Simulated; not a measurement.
# Ge2Au, a composed functional: a self-consistent calculation at fixed positions

Program: an electronic-structure code (development build), plane waves with its own PAW datasets. The cell is a known structure type with other elements put in, then strained and with its atoms displaced. It was generated, and needn't be a real material.

## Input

Lengths are in Å, energies in eV and positions fractional. Keys for the starting density, mixing and convergence are left out.

```yaml
crystal:
  lattice:
    - [3.620845, 0.016516, 0.010684]
    - [-1.79612, 3.199982, 0.045558]
    - [0.011976, 0.065886, 4.019566]
  atoms:
    - { symbol: Ge, position: [0.32193, 0.697351, 0.58588] }
    - { symbol: Ge, position: [0.683289, 0.399851, 0.501398] }
    - { symbol: Au, position: [0.014966, 0.037488, 0.979935] }
kpoints:
  mp_grid: { grid: [6, 6, 5], shift: [0.5, 0.5, 0.0] }
magnetization:
  spin_polarized: false
scf:
  occupations: { method: fermi_dirac }
  lower_state_search: "off"
hamiltonian:
  pseudopotentials: { kind: paw }
  xc:
    exchange: { pbe: { weight: 1.0, kappa: 1.244, mu: 0.1279 } }
    correlation: pbe
basis:
  ecutwfc: 420
```

## Result

- Free energy: -21501.8032 eV per cell, -7167.2677 eV per atom (its zero depends on the PAW datasets)
- Energy extrapolated to zero smearing: -21501.7885 eV per cell
- Valence electrons: 47
- k-points at the start of the run: 90
- Spin: not polarised

Electrons near each atom are the smooth valence density's integral over a sphere (radii in Å: Ge 1.40, Au 1.40). The spheres may overlap, only waves up to 11 Å⁻¹ are summed, and the values aren't ionic charges.

| Atom | Electrons |
|---|---|
| Ge 1 | 14.01 |
| Ge 2 | 13.89 |
| Au 3 | 17.99 |

Long-wave Fourier components of the smooth valence density, as its integral over the cell times exp(-iG·r), in electrons:

| h k l | d, Å | Re | Im |
|---|---|---|---|
| 0 0 1 | 4.018 | -6.42 | 7.59 |
| 0 1 0 | 3.207 | 0.66 | 0.70 |
| 1 0 0 | 3.165 | 3.78 | -1.02 |
| 1 -1 0 | 3.141 | 2.94 | -0.98 |
| 0 1 1 | 2.547 | 15.2 | -4.55 |
| 1 0 1 | 2.512 | 20.4 | -2.85 |
| 1 -1 -1 | 2.488 | 19.7 | 6.46 |
| 0 1 -1 | 2.468 | 22.3 | -3.83 |
| 1 -1 1 | 2.462 | 13.2 | 2.60 |
| 1 0 -1 | 2.461 | 12.1 | -1.38 |
| 0 0 2 | 2.009 | 17.8 | -4.85 |
| 1 1 0 | 1.848 | 18.3 | -6.16 |
| 1 -2 0 | 1.834 | 16.6 | 9.66 |
| 2 -1 0 | 1.810 | 18.6 | 3.83 |

This state isn't known to be the ground state.
